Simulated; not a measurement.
# Ta2S4Sn2, a composed functional +U: a self-consistent calculation at fixed positions

Program: an electronic-structure code (development build), plane waves with its own PAW datasets. The cell is strained, with displaced atoms. It was generated, and needn't be a real material.

## Input

Lengths are in Å, energies in eV and positions fractional. Keys for the starting density, mixing and convergence are left out.

```yaml
crystal:
  lattice:
    - [1.595945, 2.741671, 0.029231]
    - [-1.596541, 2.742015, 0.006708]
    - [0.118787, 0.109434, 17.152594]
  atoms:
    - { symbol: Ta, position: [0.304315, 0.337005, 0.261945] }
    - { symbol: Ta, position: [0.706941, 0.644372, 0.764386] }
    - { symbol: S, position: [0.006579, 0.077397, 0.155732] }
    - { symbol: S, position: [0.992666, 0.017777, 0.659571] }
    - { symbol: S, position: [0.973834, 0.030022, 0.335453] }
    - { symbol: S, position: [0.006202, 0.947642, 0.84404] }
    - { symbol: Sn, position: [0.950979, 0.965211, 0.996591] }
    - { symbol: Sn, position: [0.976175, 0.999965, 0.50431] }
kpoints:
  mp_grid: { grid: [6, 6, 1], shift: [0.5, 0.0, 0.0] }
magnetization:
  spin_polarized: false
scf:
  occupations: { method: fermi_dirac, width: 0.0365 }
  lower_state_search: "off"
hamiltonian:
  pseudopotentials: { kind: paw }
  xc: { exchange: r2scan, correlation: pbesol }
  hubbard:
    projectors: all-electron-ortho-atomic
    sites: [{ species: Ta, l: d, u_eff: 2.24 }]
basis:
  ecutwfc: 500
```

## Result

- Free energy: -35641.8341 eV per cell, -4455.2293 eV per atom (its zero depends on the PAW datasets)
- Energy extrapolated to zero smearing: -35641.8278 eV per cell
- Valence electrons: 78
- k-points at the start of the run: 18
- Spin: not polarised

Electrons near each atom are the smooth valence density's integral over a sphere (radii in Å: Ta 1.40, S 1.32, Sn 1.40). The spheres may overlap, only waves up to 11 Å⁻¹ are summed, and the values aren't ionic charges.

| Atom | Electrons |
|---|---|
| Ta 1 | 11.85 |
| Ta 2 | 11.69 |
| S 3 | 5.51 |
| S 4 | 5.53 |
| S 5 | 6.13 |
| S 6 | 6.04 |
| Sn 7 | 12.18 |
| Sn 8 | 12.15 |

Eigenvalues of the Hubbard occupation matrices (for one spin):

- Ta 1 5d: 0.32 0.39 0.42 0.45 0.47
- Ta 2 5d: 0.32 0.36 0.41 0.46 0.49

Long-wave Fourier components of the smooth valence density, as the integral over the cell of the density times exp(-iG·r), in electrons:

| h k l | d, Å | Re | Im |
|---|---|---|---|
| 0 0 1 | 17.150 | 0.58 | 0.55 |
| 0 0 2 | 8.575 | -6.57 | 3.52 |
| 0 0 3 | 5.717 | -0.31 | 2.22 |
| 0 0 4 | 4.288 | 27.2 | -6.37 |
| 0 0 5 | 3.430 | -0.65 | 1.76 |
| 0 0 6 | 2.858 | 14.2 | 6.27 |
| 0 1 0 | 2.759 | 16.7 | 0.20 |
| 1 0 0 | 2.758 | 20.0 | 3.82 |
| 1 1 0 | 2.742 | 15.2 | 3.99 |
| 1 0 1 | 2.731 | -11.1 | 2.47 |
| 0 1 -1 | 2.727 | 10.9 | 2.71 |
| 0 1 1 | 2.722 | -11.5 | 2.49 |
| 1 0 -1 | 2.716 | 10.8 | 1.04 |
| 1 1 1 | 2.713 | 6.58 | 2.32 |

This state isn't known to be the ground state.
